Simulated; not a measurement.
# BiBePrBrO4, PBE: a self-consistent calculation at fixed positions

Program: an electronic-structure code (development build), plane waves with its own PAW datasets. The cell is a crystal's, with a point defect. It was generated, and needn't be a real material.

## Input

Lengths are in Å, energies in eV and positions fractional. Keys for the starting density, mixing and convergence are left out.

```yaml
crystal:
  lattice:
    - [3.657137, -0.045572, 0.000751]
    - [-0.045572, 3.71027, -0.039108]
    - [0.001761, -0.091683, 8.7685]
  atoms:
    - { symbol: Bi, position: [0.433528, 0.466197, 0.742728] }
    - { symbol: Be, position: [0.534376, 0.509215, 0.261588] }
    - { symbol: Pr, position: [0.059686, 0.028024, 0.990063] }
    - { symbol: Br, position: [0.989529, 0.005058, 0.510674] }
    - { symbol: O, position: [0.47138, 0.0007, 0.833619] }
    - { symbol: O, position: [0.021268, 0.474482, 0.846656] }
    - { symbol: O, position: [0.47658, 0.034259, 0.148644] }
    - { symbol: O, position: [0.010885, 0.517414, 0.151763] }
kpoints:
  mp_grid: { grid: [5, 5, 2], shift: [0.0, 0.5, 0.5] }
magnetization:
  spin_polarized: true
scf:
  occupations: { method: cold, width: 0.0123 }
hamiltonian:
  pseudopotentials: { kind: paw }
  xc: pbe
total_charge: -2
basis:
  ecutwfc: 420
```

## Result

- Free energy: -24453.3411 eV per cell, -3056.6676 eV per atom (its zero depends on the PAW datasets)
- Energy extrapolated to zero smearing: -24453.3410 eV per cell
- Valence electrons: 63
- k-points at the start of the run: 25
- Spin: collinear
- Total spin moment of the cell: about 2.6 μB

Electrons near each atom are the smooth valence density's integral over a sphere (radii in Å: Bi 1.40, Be 1.31, Pr 1.40, Br 1.40, O 0.95). The spheres may overlap, only waves up to 11 Å⁻¹ are summed, and the values aren't ionic charges. The spin moments are the program's own, from other spheres that don't overlap.

| Atom | Electrons | Spin moment, μB |
|---|---|---|
| Bi 1 | 13.98 | 0.01 |
| Be 2 | 1.60 | 0.15 |
| Pr 3 | 11.29 | 1.61 |
| Br 4 | 6.24 | 0.04 |
| O 5 | 6.04 | 0.00 |
| O 6 | 6.12 | 0.01 |
| O 7 | 5.74 | -0.02 |
| O 8 | 5.70 | -0.01 |

Long-wave Fourier components of the smooth valence density, as its integral over the cell times exp(-iG·r), in electrons:

| h k l | d, Å | Re | Im |
|---|---|---|---|
| 0 0 1 | 8.767 | 17.6 | 13.3 |
| 0 0 2 | 4.383 | -6.25 | -1.12 |
| 0 1 0 | 3.709 | 1.11 | -4.72 |
| 1 0 0 | 3.656 | 1.40 | -8.66 |
| 0 1 -1 | 3.442 | 1.15 | 5.29 |
| 0 1 1 | 3.390 | 5.57 | -8.72 |
| 1 0 1 | 3.375 | 7.75 | -11.0 |
| 1 0 -1 | 3.375 | -0.67 | 3.20 |
| 0 0 3 | 2.922 | -13.3 | -7.12 |
| 0 1 -2 | 2.861 | 14.8 | 0.15 |
| 1 0 2 | 2.808 | 15.1 | 3.19 |
| 1 0 -2 | 2.808 | 14.4 | 0.74 |
| 0 1 2 | 2.803 | 14.7 | 1.61 |
| 1 -1 0 | 2.637 | -2.31 | -0.62 |

This state isn't known to be the ground state. An open f shell has many self-consistent states, and a run often ends in a higher one.
